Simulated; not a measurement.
# SrGaSiH, a composed functional: a self-consistent calculation at fixed positions

Program: an electronic-structure code (development build), plane waves with its own PAW datasets. The cell is a crystal's, with a point defect. It was generated, and needn't be a real material.

## Input

Lengths are in Å, energies in eV and positions fractional. Keys for the starting density, mixing and convergence are left out.

```yaml
crystal:
  lattice:
    - [2.120883, 3.789428, -0.045433]
    - [-2.041733, 3.743731, 0.076019]
    - [-0.145069, 0.021092, 5.13567]
  atoms:
    - { symbol: Sr, position: [0.998129, 0.006527, 0.976652] }
    - { symbol: Ga, position: [0.691487, 0.617108, 0.526935] }
    - { symbol: Si, position: [0.68355, 0.617012, 0.928299] }
    - { symbol: H, position: [0.336457, 0.343257, 0.443142] }
kpoints:
  mp_grid: { grid: [5, 5, 4], shift: [0.0, 0.5, 0.0] }
magnetization:
  spin_polarized: false
scf:
  occupations: { method: fermi_dirac }
  lower_state_search: "off"
hamiltonian:
  pseudopotentials: { kind: paw }
  xc: { exchange: r2scan, correlation: pbe }
basis:
  ecutwfc: 500
```

## Result

- Free energy: -7993.4119 eV per cell, -1998.3530 eV per atom (its zero depends on the PAW datasets)
- Energy extrapolated to zero smearing: -7993.3834 eV per cell
- Valence electrons: 28
- k-points at the start of the run: 51
- Spin: not polarised

Electrons near each atom are the smooth valence density's integral over a sphere (radii in Å: Sr 1.40, Ga 1.40, Si 1.40, H 0.66). The spheres may overlap, only waves up to 11 Å⁻¹ are summed, and the values aren't ionic charges.

| Atom | Electrons |
|---|---|
| Sr 1 | 8.50 |
| Ga 2 | 12.03 |
| Si 3 | 4.06 |
| H 4 | 0.50 |

Long-wave Fourier components of the smooth valence density, as the integral over the cell of the density times exp(-iG·r), in electrons:

| h k l | d, Å | Re | Im |
|---|---|---|---|
| 0 0 1 | 5.129 | -2.15 | 3.93 |
| 1 1 0 | 3.766 | 1.20 | -10.6 |
| 1 0 0 | 3.673 | 0.89 | 10.3 |
| 0 1 0 | 3.606 | -3.64 | 6.90 |
| 1 0 -1 | 3.054 | 9.99 | -6.83 |
| 1 1 1 | 3.049 | 10.1 | 6.72 |
| 0 1 1 | 3.028 | 9.27 | -5.65 |
| 1 1 -1 | 3.022 | 5.59 | 6.60 |
| 1 0 1 | 2.923 | 5.47 | -6.74 |
| 0 1 -1 | 2.877 | 11.9 | -4.13 |
| 0 0 2 | 2.564 | 12.1 | -0.74 |
| 2 1 0 | 2.170 | 10.7 | -0.07 |
| 1 0 -2 | 2.150 | -2.39 | 4.70 |
| 0 1 2 | 2.146 | -0.76 | 6.59 |

This state isn't known to be the ground state.
